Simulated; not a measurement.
# TlSn3, PBE: a self-consistent calculation at fixed positions

Program: an electronic-structure code (development build), plane waves with its own PAW datasets. The cell is a known structure type with other elements put in, at an estimated volume. It was generated, and needn't be a real material.

## Input

Lengths are in Å, energies in eV and positions fractional. Keys for the starting density, mixing and convergence are left out.

```yaml
crystal:
  lattice:
    - [0.0, 3.342959, 0.0]
    - [3.342959, 0.0, 0.0]
    - [1.671479, 1.671479, -4.273902]
  atoms:
    - { symbol: Tl, position: [0.0, 0.0, 0.0] }
    - { symbol: Sn, position: [0.5, 0.5, 0.0] }
    - { symbol: Sn, position: [0.75, 0.25, 0.5] }
    - { symbol: Sn, position: [0.25, 0.75, 0.5] }
kpoints:
  mp_grid: { grid: [6, 6, 4], shift: [0.0, 0.0, 0.0] }
magnetization:
  spin_polarized: false
scf:
  occupations: { method: gaussian, width: 0.0614 }
  lower_state_search: "off"
hamiltonian:
  pseudopotentials: { kind: paw }
  xc: pbe
basis:
  ecutwfc: 420
```

## Result

- Free energy: -29486.8348 eV per cell, -7371.7087 eV per atom (its zero depends on the PAW datasets)
- Energy extrapolated to zero smearing: -29486.8321 eV per cell
- Valence electrons: 55
- k-points at the start of the run: 47
- Spin: not polarised

Electrons near each atom are the smooth valence density's integral over a sphere (radii in Å: Tl 1.40, Sn 1.40). The spheres may overlap, only waves up to 11 Å⁻¹ are summed, and the values aren't ionic charges.

| Atom | Electrons |
|---|---|
| Tl 1 | 13.00 |
| Sn 2 | 14.03 |
| Sn 3 | 13.99 |
| Sn 4 | 13.99 |

Long-wave Fourier components of the smooth valence density, as its integral over the cell times exp(-iG·r), in electrons:

| h k l | d, Å | Re | Im |
|---|---|---|---|
| 0 0 1 | 4.274 | -1.22 | 0.00 |
| 0 1 0 | 3.113 | -1.30 | 0.00 |
| 0 1 1 | 3.113 | -1.30 | 0.00 |
| 1 0 0 | 3.113 | -1.30 | 0.00 |
| 1 0 1 | 3.113 | -1.30 | 0.00 |
| 1 1 1 | 2.364 | -1.35 | 0.00 |
| 1 -1 0 | 2.364 | -1.36 | 0.00 |
| 0 1 2 | 2.168 | -1.39 | 0.00 |
| 0 1 -1 | 2.168 | -1.38 | 0.00 |
| 1 0 2 | 2.168 | -1.39 | 0.00 |
| 1 0 -1 | 2.168 | -1.38 | 0.00 |
| 0 0 2 | 2.137 | 21.3 | 0.00 |
| 1 1 2 | 2.068 | 20.3 | 0.00 |
| 1 1 0 | 2.068 | 20.3 | 0.00 |

This state isn't known to be the ground state.
